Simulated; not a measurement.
# Co5Tb, PBE +U with spin-orbit coupling: a self-consistent calculation at fixed positions

Program: an electronic-structure code (development build), plane waves with its own PAW datasets. The cell matches entry 1524504 of the Crystallography Open Database, at 1.022 times its volume per atom.

## Input

Lengths are in Å, energies in eV and positions fractional. Keys for the starting density, mixing and convergence are left out.

```yaml
crystal:
  lattice:
    - [4.98367, 0.0, 0.0]
    - [-2.491835, 4.315987, 0.0]
    - [0.0, 0.0, 4.011517]
  atoms:
    - { symbol: Co, position: [0.3333, 0.6667, 0.0], spin: 3, spin_axis: [0.0, 0.0, 1.0] }
    - { symbol: Co, position: [0.6666, 0.3333, 0.0], spin: -3, spin_axis: [0.0, 0.0, 1.0] }
    - { symbol: Co, position: [0.5, 0.0, 0.5], spin: 3, spin_axis: [0.0, 0.0, 1.0] }
    - { symbol: Co, position: [0.5, 0.5, 0.5], spin: -3, spin_axis: [0.0, 0.0, 1.0] }
    - { symbol: Co, position: [0.0, 0.5, 0.5], spin: 3, spin_axis: [0.0, 0.0, 1.0] }
    - { symbol: Tb, position: [0.0, 0.0, 0.0], spin: -6, spin_axis: [0.0, 0.0, 1.0] }
kpoints:
  mp_grid: { grid: [4, 4, 5], shift: [0.0, 0.0, 0.0] }
magnetization:
  noncollinear: true
  spin_orbit: true
scf:
  occupations: { method: gaussian, width: 0.0438 }
hamiltonian:
  pseudopotentials: { kind: paw_fr }
  xc: pbe
  hubbard:
    projectors: all-electron-ortho-atomic
    sites: [{ species: Tb, l: f, u_eff: 7.2 }]
basis:
  ecutwfc: 420
```

## Result

- Free energy: -35587.0466 eV per cell, -5931.1744 eV per atom (its zero depends on the PAW datasets)
- Energy extrapolated to zero smearing: -35587.0412 eV per cell
- Valence electrons: 104
- k-points at the start of the run: 48
- Spin: spinor wavefunctions
- Total spin moment of the cell: about (0.0, 0.0, 1.2) μB

Electrons near each atom are the smooth valence density's integral over a sphere (radii in Å: Co 1.39, Tb 1.40). The spheres may overlap, only waves up to 11 Å⁻¹ are summed, and the values aren't ionic charges. The spin moments are the program's own, under a smooth weight round each atom that overlaps its neighbours', so an atom can show some of a neighbour's spin and they needn't add up to the total.

| Atom | Electrons | Spin moment (x, y, z), μB |
|---|---|---|
| Co 1 | 16.82 | 0.00, 0.00, 1.52 |
| Co 2 | 16.82 | 0.00, 0.00, 1.52 |
| Co 3 | 16.88 | 0.00, 0.00, 1.58 |
| Co 4 | 16.88 | 0.00, 0.00, 1.58 |
| Co 5 | 16.88 | 0.00, 0.00, 1.58 |
| Tb 6 | 16.74 | 0.00, 0.00, -5.93 |

Eigenvalues of the Hubbard occupation matrices (spin and orbital together):

- Tb 6 4f: 0.00 0.00 0.00 0.00 0.00 0.00 1.00 1.00 1.00 1.00 1.00 1.00 1.00 1.00

Long-wave Fourier components of the smooth valence density, as its integral over the cell times exp(-iG·r), in electrons:

| h k l | d, Å | Re | Im |
|---|---|---|---|
| 0 1 0 | 4.316 | -14.7 | 0.00 |
| 1 0 0 | 4.316 | -14.7 | 0.00 |
| 1 -1 0 | 4.316 | -14.7 | 0.00 |
| 0 0 1 | 4.011 | -0.27 | 0.00 |
| 0 1 1 | 2.938 | 11.3 | 0.00 |
| 0 1 -1 | 2.938 | 11.3 | 0.00 |
| 1 0 1 | 2.938 | 11.3 | 0.00 |
| 1 0 -1 | 2.938 | 11.3 | 0.00 |
| 1 -1 1 | 2.938 | 11.3 | 0.00 |
| 1 -1 -1 | 2.938 | 11.3 | 0.00 |
| 1 1 0 | 2.492 | 21.0 | 0.01 |
| 1 -2 0 | 2.492 | 21.0 | 0.01 |
| 2 -1 0 | 2.492 | 21.0 | 0.01 |
| 0 2 0 | 2.158 | 28.6 | 0.00 |

This state isn't known to be the ground state. An open f shell has many self-consistent states, and a run often ends in a higher one.
